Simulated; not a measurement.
# Tm4Ce8, PBE +U: a self-consistent calculation at fixed positions

Program: an electronic-structure code (development build), plane waves with its own PAW datasets. The cell is a known structure type with other elements put in, at an estimated volume. It was generated, and needn't be a real material.

## Input

Lengths are in Å, energies in eV and positions fractional. Keys for the starting density, mixing and convergence are left out.

```yaml
crystal:
  lattice:
    - [4.47011905, 8.94023811, 4.47011905]
    - [4.47011905, 0.0, 4.47011905]
    - [-4.47011905, 0.0, 4.47011905]
  atoms:
    - { symbol: Tm, position: [0.0, 0.0, 0.0], spin: 2.0 }
    - { symbol: Tm, position: [0.5, 0.0, 0.5], spin: 2.0 }
    - { symbol: Tm, position: [0.25, 0.25, 0.0], spin: 2.0 }
    - { symbol: Tm, position: [0.75, 0.25, 0.5], spin: 2.0 }
    - { symbol: Ce, position: [0.125, 0.625, 0.5], spin: 1.0 }
    - { symbol: Ce, position: [0.625, 0.625, 0.0], spin: 1.0 }
    - { symbol: Ce, position: [0.375, 0.625, 0.75], spin: 1.0 }
    - { symbol: Ce, position: [0.875, 0.625, 0.25], spin: 1.0 }
    - { symbol: Ce, position: [0.375, 0.625, 0.25], spin: 1.0 }
    - { symbol: Ce, position: [0.875, 0.625, 0.75], spin: 1.0 }
    - { symbol: Ce, position: [0.125, 0.125, 0.5], spin: 1.0 }
    - { symbol: Ce, position: [0.625, 0.125, 0.0], spin: 1.0 }
kpoints:
  mp_grid: { grid: [2, 4, 3], shift: [0.0, 0.0, 0.5] }
magnetization:
  spin_polarized: true
scf:
  occupations: { method: gaussian, width: 0.1672 }
hamiltonian:
  pseudopotentials: { kind: paw }
  xc: pbe
  hubbard:
    projectors: all-electron-ortho-atomic
    sites:
      - { species: Ce, l: f, u_eff: 3.59 }
      - { species: Tm, l: f, u_eff: 6.75 }
basis:
  ecutwfc: 420
```

## Result

- Free energy: -104238.7466 eV per cell, -8686.5622 eV per atom (its zero depends on the PAW datasets)
- Energy extrapolated to zero smearing: -104238.6407 eV per cell
- Valence electrons: 188
- k-points at the start of the run: 14 (the crystal's symmetry wasn't imposed)
- Spin: collinear
- Total spin moment of the cell: about 15.1 μB

Electrons near each atom are the smooth valence density's integral over a sphere (radii in Å: Tm 1.40, Ce 1.40). The spheres may overlap, only waves up to 11 Å⁻¹ are summed, and the values aren't ionic charges. The spin moments are the program's own, from other spheres that don't overlap.

| Atom | Electrons | Spin moment, μB |
|---|---|---|
| Tm 1 | 20.91 | 1.07 |
| Tm 2 | 20.91 | 1.06 |
| Tm 3 | 20.91 | 1.06 |
| Tm 4 | 20.91 | 1.07 |
| Ce 5 | 9.63 | 1.16 |
| Ce 6 | 9.63 | 1.16 |
| Ce 7 | 9.63 | 1.14 |
| Ce 8 | 9.63 | 1.14 |
| Ce 9 | 9.63 | 1.14 |
| Ce 10 | 9.63 | 1.14 |
| Ce 11 | 9.63 | 1.16 |
| Ce 12 | 9.63 | 1.16 |

Long-wave Fourier components of the smooth valence density, as its integral over the cell times exp(-iG·r), in electrons:

| h k l | d, Å | Re | Im |
|---|---|---|---|
| 2 1 0 | 5.162 | 15.5 | 15.5 |
| 0 1 0 | 5.162 | 15.5 | -15.5 |
| 1 0 1 | 5.162 | 15.5 | -15.5 |
| 1 0 -1 | 5.162 | 15.5 | -15.5 |
| 3 1 -1 | 3.161 | 65.6 | 0.00 |
| 3 1 1 | 3.161 | 65.7 | 0.00 |
| 1 -1 1 | 3.161 | 65.7 | 0.00 |
| 1 -1 -1 | 3.161 | 65.6 | 0.00 |
| 0 0 2 | 3.161 | 65.7 | 0.00 |
| 2 2 0 | 3.161 | 65.7 | 0.00 |
| 2 -1 0 | 2.696 | 40.2 | -40.2 |
| 3 0 1 | 2.696 | 40.2 | 40.2 |
| 3 0 -1 | 2.696 | 40.2 | 40.2 |
| 4 1 0 | 2.696 | 40.2 | -40.2 |

This state isn't known to be the ground state. An open f shell has many self-consistent states, and a run often ends in a higher one.
